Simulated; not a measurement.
# Hg2Ti4, PBE: a self-consistent calculation at fixed positions

Program: an electronic-structure code (development build), plane waves with its own PAW datasets. The cell is a known structure type with other elements put in, at an estimated volume. It was generated, and needn't be a real material.

## Input

Lengths are in Å, energies in eV and positions fractional. Keys for the starting density, mixing and convergence are left out.

```yaml
crystal:
  lattice:
    - [3.468248, 0.0, 0.0]
    - [0.0, 3.468248, 0.0]
    - [0.0, 0.0, 9.843784]
  atoms:
    - { symbol: Hg, position: [0.25, 0.75, 0.25] }
    - { symbol: Hg, position: [0.75, 0.25, 0.75] }
    - { symbol: Ti, position: [0.25, 0.25, 0.3904] }
    - { symbol: Ti, position: [0.25, 0.25, 0.8904] }
    - { symbol: Ti, position: [0.75, 0.75, 0.6096] }
    - { symbol: Ti, position: [0.75, 0.75, 0.1096] }
kpoints:
  mp_grid: { grid: [5, 5, 2], shift: [0.5, 0.5, 0.0] }
magnetization:
  spin_polarized: false
scf:
  occupations: { method: fermi_dirac, width: 0.0467 }
  lower_state_search: "off"
hamiltonian:
  pseudopotentials: { kind: paw }
  xc: pbe
basis:
  ecutwfc: 420
```

## Result

- Free energy: -37611.8147 eV per cell, -6268.6358 eV per atom (its zero depends on the PAW datasets)
- Energy extrapolated to zero smearing: -37611.7961 eV per cell
- Valence electrons: 88
- k-points at the start of the run: 12
- Spin: not polarised

Electrons near each atom are the smooth valence density's integral over a sphere (radii in Å: Hg 1.40, Ti 1.40). The spheres may overlap, only waves up to 11 Å⁻¹ are summed, and the values aren't ionic charges.

| Atom | Electrons |
|---|---|
| Hg 1 | 19.56 |
| Hg 2 | 19.56 |
| Ti 3 | 11.38 |
| Ti 4 | 11.38 |
| Ti 5 | 11.38 |
| Ti 6 | 11.38 |

Long-wave Fourier components of the smooth valence density, as its integral over the cell times exp(-iG·r), in electrons:

| h k l | d, Å | Re | Im |
|---|---|---|---|
| 0 0 2 | 4.922 | -25.5 | 0.00 |
| 0 1 1 | 3.271 | 26.6 | 0.00 |
| 0 1 -1 | 3.271 | -26.6 | 0.00 |
| 1 0 1 | 3.271 | -26.6 | 0.00 |
| 1 0 -1 | 3.271 | 26.6 | 0.00 |
| 0 1 2 | 2.835 | 27.3 | 0.00 |
| 0 1 -2 | 2.835 | -27.3 | 0.00 |
| 1 0 2 | 2.835 | 27.3 | 0.00 |
| 1 0 -2 | 2.835 | -27.3 | 0.00 |
| 0 0 4 | 2.461 | -2.22 | 0.00 |
| 1 1 0 | 2.452 | -3.93 | 0.00 |
| 1 -1 0 | 2.452 | 3.93 | 0.00 |
| 0 1 3 | 2.384 | -19.6 | 0.00 |
| 0 1 -3 | 2.384 | 19.6 | 0.00 |

This state isn't known to be the ground state.
